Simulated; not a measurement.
# LiAl2O6Br, PBE: a self-consistent calculation at fixed positions

Program: an electronic-structure code (development build), plane waves with its own PAW datasets. The cell is a known structure type with other elements put in, at an estimated volume. It was generated, and needn't be a real material.

## Input

Lengths are in Å, energies in eV and positions fractional. Keys for the starting density, mixing and convergence are left out.

```yaml
crystal:
  lattice:
    - [5.162592, 0.0, 0.0]
    - [-2.581296, 4.470939, 0.0]
    - [0.0, 0.0, 7.244481]
  atoms:
    - { symbol: Li, position: [0.0, 0.0, 0.0] }
    - { symbol: Al, position: [0.3333, 0.6667, 0.0] }
    - { symbol: Al, position: [0.6667, 0.3333, 0.0] }
    - { symbol: O, position: [0.0, 0.63615, 0.1334] }
    - { symbol: O, position: [0.36385, 0.36385, 0.1334] }
    - { symbol: O, position: [0.63615, 0.0, 0.1334] }
    - { symbol: O, position: [0.36385, 0.0, 0.8666] }
    - { symbol: O, position: [0.63615, 0.63615, 0.8666] }
    - { symbol: O, position: [0.0, 0.36385, 0.8666] }
    - { symbol: Br, position: [0.0, 0.0, 0.5] }
kpoints:
  mp_grid: { grid: [4, 4, 3], shift: [0.0, 0.0, 0.0] }
magnetization:
  spin_polarized: false
scf:
  occupations: { method: fermi_dirac, width: 0.0472 }
  lower_state_search: "off"
hamiltonian:
  pseudopotentials: { kind: paw }
  xc: pbe
basis:
  ecutwfc: 420
```

## Result

- Free energy: -7462.4746 eV per cell, -746.2475 eV per atom (its zero depends on the PAW datasets)
- Energy extrapolated to zero smearing: -7462.3935 eV per cell
- Valence electrons: 52
- k-points at the start of the run: 17
- Spin: not polarised

Electrons near each atom are the smooth valence density's integral over a sphere (radii in Å: Li 1.40, Al 1.40, O 0.95, Br 1.40). The spheres may overlap, only waves up to 11 Å⁻¹ are summed, and the values aren't ionic charges.

| Atom | Electrons |
|---|---|
| Li 1 | 3.30 |
| Al 2 | 3.73 |
| Al 3 | 3.73 |
| O 4 | 5.52 |
| O 5 | 5.52 |
| O 6 | 5.52 |
| O 7 | 5.52 |
| O 8 | 5.52 |
| O 9 | 5.52 |
| Br 10 | 5.59 |

Long-wave Fourier components of the smooth valence density, as its integral over the cell times exp(-iG·r), in electrons:

| h k l | d, Å | Re | Im |
|---|---|---|---|
| 0 0 1 | 7.245 | 24.0 | 0.00 |
| 0 1 0 | 4.471 | 2.18 | 0.00 |
| 1 0 0 | 4.471 | 2.18 | 0.00 |
| 1 -1 0 | 4.471 | 2.18 | 0.00 |
| 1 0 1 | 3.805 | -4.75 | 0.00 |
| 1 0 -1 | 3.805 | -4.75 | 0.00 |
| 0 1 1 | 3.805 | -4.75 | 0.00 |
| 0 1 -1 | 3.805 | -4.75 | 0.00 |
| 1 -1 1 | 3.805 | -4.75 | 0.00 |
| 1 -1 -1 | 3.805 | -4.75 | 0.00 |
| 0 0 2 | 3.622 | 4.32 | 0.00 |
| 1 0 2 | 2.814 | 4.21 | 0.00 |
| 1 0 -2 | 2.814 | 4.20 | 0.00 |
| 0 1 2 | 2.814 | 4.21 | 0.00 |

This state isn't known to be the ground state.
